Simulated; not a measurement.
# CsNiPr2O5, r2SCAN: a self-consistent calculation at fixed positions

Program: an electronic-structure code (development build), plane waves with its own PAW datasets. The cell is a known structure type with other elements put in, at an estimated volume. It was generated, and needn't be a real material.

## Input

Lengths are in Å, energies in eV and positions fractional. Keys for the starting density, mixing and convergence are left out.

```yaml
crystal:
  lattice:
    - [0.0, 6.027698, 0.0]
    - [3.876473, 0.0, 0.0]
    - [1.938236, 3.013849, -5.913999]
  atoms:
    - { symbol: Cs, position: [0.0, 0.0, 0.0] }
    - { symbol: Ni, position: [0.5, 0.5, 0.0] }
    - { symbol: Pr, position: [0.7026, 0.2026, 0.5948] }
    - { symbol: Pr, position: [0.2974, 0.7974, 0.4052] }
    - { symbol: O, position: [0.115, 0.356, 0.288] }
    - { symbol: O, position: [0.597, 0.356, 0.288] }
    - { symbol: O, position: [0.885, 0.644, 0.712] }
    - { symbol: O, position: [0.403, 0.644, 0.712] }
    - { symbol: O, position: [0.5, 0.0, 0.0] }
kpoints:
  mp_grid: { grid: [4, 5, 3], shift: [0.0, 0.5, 0.5] }
magnetization:
  spin_polarized: false
scf:
  occupations: { method: fermi_dirac }
  lower_state_search: standard
hamiltonian:
  pseudopotentials: { kind: paw }
  xc: r2scan
basis:
  ecutwfc: 500
```

## Result

- Free energy: -28278.7739 eV per cell, -3142.0860 eV per atom (its zero depends on the PAW datasets)
- Energy extrapolated to zero smearing: -28278.4699 eV per cell
- Valence electrons: 83
- k-points at the start of the run: 31
- Spin: not polarised

Electrons near each atom are the smooth valence density's integral over a sphere (radii in Å: Cs 1.40, Ni 1.38, Pr 1.40, O 0.95). The spheres may overlap, only waves up to 11 Å⁻¹ are summed, and the values aren't ionic charges.

| Atom | Electrons |
|---|---|
| Cs 1 | 6.76 |
| Ni 2 | 17.69 |
| Pr 3 | 10.35 |
| Pr 4 | 10.35 |
| O 5 | 5.62 |
| O 6 | 5.62 |
| O 7 | 5.62 |
| O 8 | 5.62 |
| O 9 | 5.73 |

Long-wave Fourier components of the smooth valence density, as its integral over the cell times exp(-iG·r), in electrons:

| h k l | d, Å | Re | Im |
|---|---|---|---|
| 0 0 1 | 5.914 | 6.88 | 0.00 |
| 1 0 0 | 5.370 | -21.9 | 0.00 |
| 1 0 1 | 5.370 | -21.9 | 0.00 |
| 0 1 0 | 3.684 | -13.8 | 0.00 |
| 0 1 1 | 3.684 | -13.8 | 0.00 |
| 1 0 2 | 3.300 | -4.38 | 0.00 |
| 1 0 -1 | 3.300 | -4.38 | 0.00 |
| 1 1 1 | 3.260 | 1.34 | 0.00 |
| 1 -1 0 | 3.260 | 1.34 | 0.00 |
| 2 0 1 | 3.014 | 14.1 | 0.00 |
| 0 0 2 | 2.957 | 8.91 | 0.00 |
| 1 1 0 | 2.855 | 19.9 | 0.00 |
| 1 1 2 | 2.855 | 19.9 | 0.00 |
| 1 -1 1 | 2.855 | 19.9 | 0.00 |

This state isn't known to be the ground state.
